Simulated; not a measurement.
# Ca2Ti2O6, r2SCAN: a self-consistent calculation at fixed positions

Program: an electronic-structure code (development build), plane waves with its own PAW datasets. The cell matches entry 1011211 of the Crystallography Open Database, at 1.022 times its volume per atom.

## Input

Lengths are in Å, energies in eV and positions fractional. Keys for the starting density, mixing and convergence are left out.

```yaml
crystal:
  lattice:
    - [3.82223143, 3.82223143, 0.0]
    - [3.82223143, -3.82223143, 0.0]
    - [0.0, 0.0, 3.82223143]
  atoms:
    - { symbol: Ca, position: [0.0, 0.0, 0.0] }
    - { symbol: Ca, position: [0.5, 0.5, 0.0] }
    - { symbol: Ti, position: [0.0, 0.5, 0.5] }
    - { symbol: Ti, position: [0.5, 0.0, 0.5] }
    - { symbol: O, position: [0.0, 0.5, 0.0] }
    - { symbol: O, position: [0.5, 0.0, 0.0] }
    - { symbol: O, position: [0.25, 0.75, 0.5] }
    - { symbol: O, position: [0.75, 0.25, 0.5] }
    - { symbol: O, position: [0.25, 0.25, 0.5] }
    - { symbol: O, position: [0.75, 0.75, 0.5] }
kpoints:
  mp_grid: { grid: [4, 4, 5], shift: [0.5, 0.5, 0.5] }
magnetization:
  spin_polarized: false
scf:
  occupations: { method: fermi_dirac, width: 0.0288 }
hamiltonian:
  pseudopotentials: { kind: paw }
  xc: r2scan
basis:
  ecutwfc: 500
```

## Result

- Free energy: -12081.7916 eV per cell, -1208.1792 eV per atom (its zero depends on the PAW datasets)
- Energy extrapolated to zero smearing: -12081.7916 eV per cell
- Valence electrons: 80
- k-points at the start of the run: 9
- Spin: not polarised

Electrons near each atom are the smooth valence density's integral over a sphere (radii in Å: Ca 1.40, Ti 1.40, O 0.95). The spheres may overlap, only waves up to 11 Å⁻¹ are summed, and the values aren't ionic charges.

| Atom | Electrons |
|---|---|
| Ca 1 | 8.34 |
| Ca 2 | 8.34 |
| Ti 3 | 12.43 |
| Ti 4 | 12.43 |
| O 5 | 5.81 |
| O 6 | 5.81 |
| O 7 | 5.81 |
| O 8 | 5.81 |
| O 9 | 5.81 |
| O 10 | 5.81 |

Long-wave Fourier components of the smooth valence density, as its integral over the cell times exp(-iG·r), in electrons:

| h k l | d, Å | Re | Im |
|---|---|---|---|
| 1 1 0 | 3.822 | -13.8 | 0.00 |
| 0 0 1 | 3.822 | -13.8 | 0.00 |
| 1 -1 0 | 3.822 | -13.8 | 0.00 |
| 2 0 0 | 2.703 | 14.8 | 0.00 |
| 0 2 0 | 2.703 | 14.8 | 0.00 |
| 1 1 1 | 2.703 | 14.8 | 0.00 |
| 1 1 -1 | 2.703 | 14.8 | 0.00 |
| 1 -1 1 | 2.703 | 14.8 | 0.00 |
| 1 -1 -1 | 2.703 | 14.8 | 0.00 |
| 2 0 1 | 2.207 | 18.3 | 0.00 |
| 2 0 -1 | 2.207 | 18.3 | 0.00 |
| 0 2 1 | 2.207 | 18.3 | 0.00 |
| 0 2 -1 | 2.207 | 18.3 | 0.00 |
| 2 2 0 | 1.911 | 32.8 | 0.00 |

This state isn't known to be the ground state.
